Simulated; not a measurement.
# As2Rb2H4O8, a composed functional: a self-consistent calculation at fixed positions

Program: an electronic-structure code (development build), plane waves with its own PAW datasets. The cell is a known structure type with other elements put in, at an estimated volume, with no exact symmetry. It was generated, and needn't be a real material.

## Input

Lengths are in Å, energies in eV and positions fractional. Keys for the starting density, mixing and convergence are left out.

```yaml
crystal:
  lattice:
    - [0.02025011, 5.58517604, 3.91398901]
    - [0.08221864, -5.59690178, 3.93053174]
    - [5.72008083, -0.02627435, -3.84729014]
  atoms:
    - { symbol: As, position: [0.00269, 0.003684, 0.009389] }
    - { symbol: As, position: [0.72376, 0.24332, 0.481002] }
    - { symbol: Rb, position: [0.476692, 0.470489, 0.986556] }
    - { symbol: Rb, position: [0.233475, 0.745455, 0.496668] }
    - { symbol: H, position: [0.009331, 0.648247, 0.930686] }
    - { symbol: H, position: [0.725136, 0.100024, 0.101876] }
    - { symbol: H, position: [0.826956, 0.967013, 0.57914] }
    - { symbol: H, position: [0.393198, 0.253614, 0.420415] }
    - { symbol: O, position: [0.221552, 0.268721, 0.229045] }
    - { symbol: O, position: [0.022346, 0.950556, 0.759667] }
    - { symbol: O, position: [0.722853, 0.277959, 0.272974] }
    - { symbol: O, position: [0.005016, 0.448761, 0.721054] }
    - { symbol: O, position: [0.02346, 0.779894, 0.053229] }
    - { symbol: O, position: [0.707269, 0.960488, 0.946315] }
    - { symbol: O, position: [0.708641, 0.987847, 0.428192] }
    - { symbol: O, position: [0.529767, 0.283096, 0.552491] }
kpoints:
  mp_grid: { grid: [3, 3, 3], shift: [0.5, 0.0, 0.0] }
magnetization:
  spin_polarized: false
scf:
  occupations: { method: fermi_dirac }
  lower_state_search: "off"
hamiltonian:
  pseudopotentials: { kind: paw }
  xc: { exchange: rpw86, correlation: pbe }
basis:
  ecutwfc: 420
```

## Result

- Free energy: -21034.0059 eV per cell, -1314.6254 eV per atom (its zero depends on the PAW datasets)
- Energy extrapolated to zero smearing: -21034.0059 eV per cell
- Valence electrons: 100
- k-points at the start of the run: 14
- Spin: not polarised

Electrons near each atom are the smooth valence density's integral over a sphere (radii in Å: As 1.40, Rb 1.40, H 0.66, O 0.95). The spheres may overlap, only waves up to 11 Å⁻¹ are summed, and the values aren't ionic charges.

| Atom | Electrons |
|---|---|
| As 1 | 16.37 |
| As 2 | 17.82 |
| Rb 3 | 7.43 |
| Rb 4 | 7.42 |
| H 5 | 1.02 |
| H 6 | 0.78 |
| H 7 | 0.66 |
| H 8 | 1.06 |
| O 9 | 5.75 |
| O 10 | 5.72 |
| O 11 | 6.02 |
| O 12 | 5.69 |
| O 13 | 5.97 |
| O 14 | 5.75 |
| O 15 | 5.90 |
| O 16 | 6.04 |

Long-wave Fourier components of the smooth valence density, as its integral over the cell times exp(-iG·r), in electrons:

| h k l | d, Å | Re | Im |
|---|---|---|---|
| 0 0 1 | 5.770 | -0.49 | -2.47 |
| 0 1 0 | 5.684 | 16.5 | -17.4 |
| 1 0 0 | 5.641 | 13.5 | 15.6 |
| 1 -1 0 | 5.591 | -0.93 | -3.08 |
| 1 0 -1 | 5.570 | 15.7 | -17.1 |
| 0 1 -1 | 5.551 | 18.6 | 18.0 |
| 1 -1 -1 | 4.037 | 35.2 | 0.39 |
| 1 -1 1 | 3.993 | 36.2 | 3.31 |
| 1 1 -1 | 3.921 | -2.37 | 0.07 |
| 0 1 1 | 3.342 | -0.30 | 14.2 |
| 1 0 1 | 3.320 | 17.9 | -2.29 |
| 1 1 0 | 3.283 | 28.5 | 22.3 |
| 1 0 -2 | 3.277 | 3.52 | 17.8 |
| 0 1 -2 | 3.261 | 13.0 | -2.06 |

This state isn't known to be the ground state.
